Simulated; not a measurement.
# B2Zr, a composed functional: a self-consistent calculation at fixed positions

Program: an electronic-structure code (development build), plane waves with its own PAW datasets. The cell is a known structure type with other elements put in, at an estimated volume. It was generated, and needn't be a real material.

## Input

Lengths are in Å, energies in eV and positions fractional. Keys for the starting density, mixing and convergence are left out.

```yaml
crystal:
  lattice:
    - [0.0, 2.448716, 2.448716]
    - [2.448716, 0.0, 2.448716]
    - [2.448716, 2.448716, 0.0]
  atoms:
    - { symbol: B, position: [0.25, 0.25, 0.25] }
    - { symbol: B, position: [0.75, 0.75, 0.75] }
    - { symbol: Zr, position: [0.0, 0.0, 0.0] }
kpoints:
  mp_grid: { grid: [6, 6, 6], shift: [0.0, 0.0, 0.0] }
magnetization:
  spin_polarized: false
scf:
  occupations: { method: tetrahedron }
  lower_state_search: "off"
hamiltonian:
  pseudopotentials: { kind: paw }
  xc: { exchange: { pbe: 0.87, slater: 0.13 }, correlation: pbe }
basis:
  ecutwfc: 420
```

## Result

- Free energy: -4468.9838 eV per cell, -1489.6613 eV per atom (its zero depends on the PAW datasets)
- Valence electrons: 18
- k-points at the start of the run: 16
- Spin: not polarised

Electrons near each atom are the smooth valence density's integral over a sphere (radii in Å: B 1.15, Zr 1.40). The spheres may overlap, only waves up to 11 Å⁻¹ are summed, and the values aren't ionic charges.

| Atom | Electrons |
|---|---|
| B 1 | 3.18 |
| B 2 | 3.18 |
| Zr 3 | 11.44 |

Long-wave Fourier components of the smooth valence density, as its integral over the cell times exp(-iG·r), in electrons:

| h k l | d, Å | Re | Im |
|---|---|---|---|
| 0 0 1 | 2.828 | 5.60 | 0.00 |
| 0 1 0 | 2.828 | 5.60 | 0.00 |
| 1 0 0 | 2.828 | 5.60 | 0.00 |
| 1 1 1 | 2.828 | 5.60 | 0.00 |
| 0 1 1 | 2.449 | 2.73 | 0.00 |
| 1 0 1 | 2.449 | 2.73 | 0.00 |
| 1 1 0 | 2.449 | 2.73 | 0.00 |
| 0 1 -1 | 1.732 | 2.70 | 0.00 |
| 1 0 -1 | 1.732 | 2.70 | 0.00 |
| 1 1 2 | 1.732 | 2.70 | 0.00 |
| 1 2 1 | 1.732 | 2.70 | 0.00 |
| 1 -1 0 | 1.732 | 2.70 | 0.00 |
| 2 1 1 | 1.732 | 2.70 | 0.00 |
| 0 1 2 | 1.477 | 1.30 | 0.00 |

This state isn't known to be the ground state.
